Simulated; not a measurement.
# Pb2Tl4Zr2S8, r2SCAN: a self-consistent calculation at fixed positions

Program: an electronic-structure code (development build), plane waves with its own PAW datasets. The cell is strained, with displaced atoms. It was generated, and needn't be a real material.

## Input

Lengths are in Å, energies in eV and positions fractional. Keys for the starting density, mixing and convergence are left out.

```yaml
crystal:
  lattice:
    - [-0.179428, 8.062139, 0.042108]
    - [7.816224, -4.19987, -0.102256]
    - [2.275128, -0.080945, -6.6029]
  atoms:
    - { symbol: Pb, position: [0.640388, 0.005991, 0.746668] }
    - { symbol: Pb, position: [0.389248, 0.008857, 0.245026] }
    - { symbol: Tl, position: [0.631911, 0.51566, 0.746744] }
    - { symbol: Tl, position: [0.118947, 0.499147, 0.729907] }
    - { symbol: Tl, position: [0.373253, 0.515015, 0.235806] }
    - { symbol: Tl, position: [0.880261, 0.496834, 0.271323] }
    - { symbol: Zr, position: [0.117945, 0.007506, 0.741808] }
    - { symbol: Zr, position: [0.888948, 0.999375, 0.244399] }
    - { symbol: S, position: [0.191364, 0.181766, 0.999207] }
    - { symbol: S, position: [0.015735, 0.800641, 0.50489] }
    - { symbol: S, position: [0.77168, 0.79139, 0.014465] }
    - { symbol: S, position: [0.001388, 0.199243, 0.487044] }
    - { symbol: S, position: [0.442138, 0.206864, 0.539602] }
    - { symbol: S, position: [0.241355, 0.781918, 0.958984] }
    - { symbol: S, position: [0.555531, 0.784412, 0.461824] }
    - { symbol: S, position: [0.775545, 0.203772, 0.032508] }
kpoints:
  mp_grid: { grid: [3, 3, 3], shift: [0.5, 0.5, 0.5] }
magnetization:
  spin_polarized: false
scf:
  occupations: { method: fermi_dirac }
  lower_state_search: "off"
hamiltonian:
  pseudopotentials: { kind: paw }
  xc: r2scan
basis:
  ecutwfc: 500
```

## Result

- Free energy: -85329.0728 eV per cell, -5333.0670 eV per atom (its zero depends on the PAW datasets)
- Energy extrapolated to zero smearing: -85329.0726 eV per cell
- Valence electrons: 152
- k-points at the start of the run: 14
- Spin: not polarised

Electrons near each atom are the smooth valence density's integral over a sphere (radii in Å: Pb 1.40, Tl 1.40, Zr 1.40, S 1.32). The spheres may overlap, only waves up to 11 Å⁻¹ are summed, and the values aren't ionic charges.

| Atom | Electrons |
|---|---|
| Pb 1 | 11.87 |
| Pb 2 | 11.84 |
| Tl 3 | 11.18 |
| Tl 4 | 11.17 |
| Tl 5 | 11.19 |
| Tl 6 | 11.16 |
| Zr 7 | 9.86 |
| Zr 8 | 9.94 |
| S 9 | 5.43 |
| S 10 | 5.37 |
| S 11 | 5.36 |
| S 12 | 5.40 |
| S 13 | 5.34 |
| S 14 | 5.27 |
| S 15 | 5.34 |
| S 16 | 5.36 |

Long-wave Fourier components of the smooth valence density, as its integral over the cell times exp(-iG·r), in electrons:

| h k l | d, Å | Re | Im |
|---|---|---|---|
| 0 1 0 | 7.274 | 11.5 | 0.84 |
| 1 -1 0 | 7.165 | 2.24 | 3.35 |
| 1 0 0 | 6.936 | 3.54 | 1.12 |
| 0 0 1 | 6.578 | -2.11 | -0.34 |
| 0 1 1 | 5.977 | 2.41 | 0.16 |
| 1 -1 -1 | 5.328 | -1.14 | 1.13 |
| 1 0 1 | 5.181 | -1.33 | 1.08 |
| 1 -1 1 | 4.474 | -0.26 | 3.19 |
| 1 0 -1 | 4.448 | 1.13 | -0.85 |
| 1 -2 0 | 4.227 | 0.24 | -1.74 |
| 0 1 -1 | 4.225 | 1.79 | 0.47 |
| 1 -2 -1 | 4.163 | 2.14 | 1.97 |
| 1 1 0 | 4.086 | -3.14 | -1.81 |
| 2 -1 0 | 4.028 | -2.40 | 0.64 |

This state isn't known to be the ground state.
